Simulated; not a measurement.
# Au4Ba2P8, a composed functional: a self-consistent calculation at fixed positions

Program: an electronic-structure code (development build), plane waves with its own PAW datasets. The cell is a slab in vacuum. It was generated, and needn't be a real material.

## Input

Lengths are in Å, energies in eV and positions fractional. Keys for the starting density, mixing and convergence are left out.

```yaml
crystal:
  lattice:
    - [5.407192, 0.0, 0.0]
    - [-2.012144, -11.066658, 0.0]
    - [0.0, 0.0, 21.9353355]
  atoms:
    - { symbol: Au, position: [0.593709, 0.598278, 0.42382884] }
    - { symbol: Au, position: [0.348724, 0.987548, 0.49887909] }
    - { symbol: Au, position: [0.721027, 0.517688, 0.55715728] }
    - { symbol: Au, position: [0.918985, 0.111933, 0.48064943] }
    - { symbol: Ba, position: [0.486212, 0.297135, 0.46319374] }
    - { symbol: Ba, position: [0.825781, 0.809196, 0.52192667] }
    - { symbol: P, position: [0.97522, 0.60123, 0.38750262] }
    - { symbol: P, position: [0.222305, 0.610789, 0.46364065] }
    - { symbol: P, position: [0.403108, 0.905108, 0.40177568] }
    - { symbol: P, position: [0.383699, 0.005057, 0.60955748] }
    - { symbol: P, position: [0.36505, 0.503589, 0.59711486] }
    - { symbol: P, position: [0.074669, 0.461898, 0.52213508] }
    - { symbol: P, position: [0.917734, 0.190368, 0.58696224] }
    - { symbol: P, position: [0.293149, 0.179943, 0.61249738] }
kpoints:
  mp_grid: { grid: [4, 2, 1], shift: [0.0, 0.0, 0.0] }
magnetization:
  spin_polarized: false
scf:
  occupations: { method: gaussian, width: 0.0243 }
  lower_state_search: "off"
hamiltonian:
  pseudopotentials: { kind: paw }
  xc: { exchange: rpbe, correlation: lda }
efield:
  axis: 3
  dipole_correction: true
  amplitude: -0.073
basis:
  ecutwfc: 420
```

## Result

- Free energy: -71268.7007 eV per cell, -5090.6215 eV per atom (its zero depends on the PAW datasets)
- Energy extrapolated to zero smearing: -71268.6980 eV per cell
- Valence electrons: 136
- k-points at the start of the run: 6
- Spin: not polarised

Electrons near each atom are the smooth valence density's integral over a sphere (radii in Å: Au 1.40, Ba 1.40, P 1.39). The spheres may overlap, only waves up to 11 Å⁻¹ are summed, and the values aren't ionic charges.

| Atom | Electrons |
|---|---|
| Au 1 | 18.19 |
| Au 2 | 17.97 |
| Au 3 | 18.28 |
| Au 4 | 17.81 |
| Ba 5 | 7.33 |
| Ba 6 | 7.34 |
| P 7 | 4.75 |
| P 8 | 5.12 |
| P 9 | 4.13 |
| P 10 | 4.52 |
| P 11 | 4.87 |
| P 12 | 4.98 |
| P 13 | 4.41 |
| P 14 | 4.68 |

Long-wave Fourier components of the smooth valence density, as its integral over the cell times exp(-iG·r), in electrons:

| h k l | d, Å | Re | Im |
|---|---|---|---|
| 0 0 1 | 21.935 | -124 | -0.10 |
| 0 1 0 | 11.067 | -4.50 | 0.77 |
| 0 0 2 | 10.968 | 92.9 | 1.24 |
| 0 1 1 | 9.880 | 11.2 | 2.28 |
| 0 1 -1 | 9.880 | -6.60 | -2.45 |
| 0 1 2 | 7.790 | -8.94 | -4.01 |
| 0 1 -2 | 7.790 | 16.7 | 0.36 |
| 0 0 3 | 7.312 | -55.6 | -3.47 |
| 0 1 3 | 6.101 | -2.96 | 3.18 |
| 0 1 -3 | 6.101 | -22.7 | 5.84 |
| 0 2 0 | 5.533 | 38.6 | -32.0 |
| 0 0 4 | 5.484 | 24.6 | 5.77 |
| 0 2 1 | 5.365 | -41.2 | 32.0 |
| 0 2 -1 | 5.365 | -30.1 | 24.9 |

This state isn't known to be the ground state.
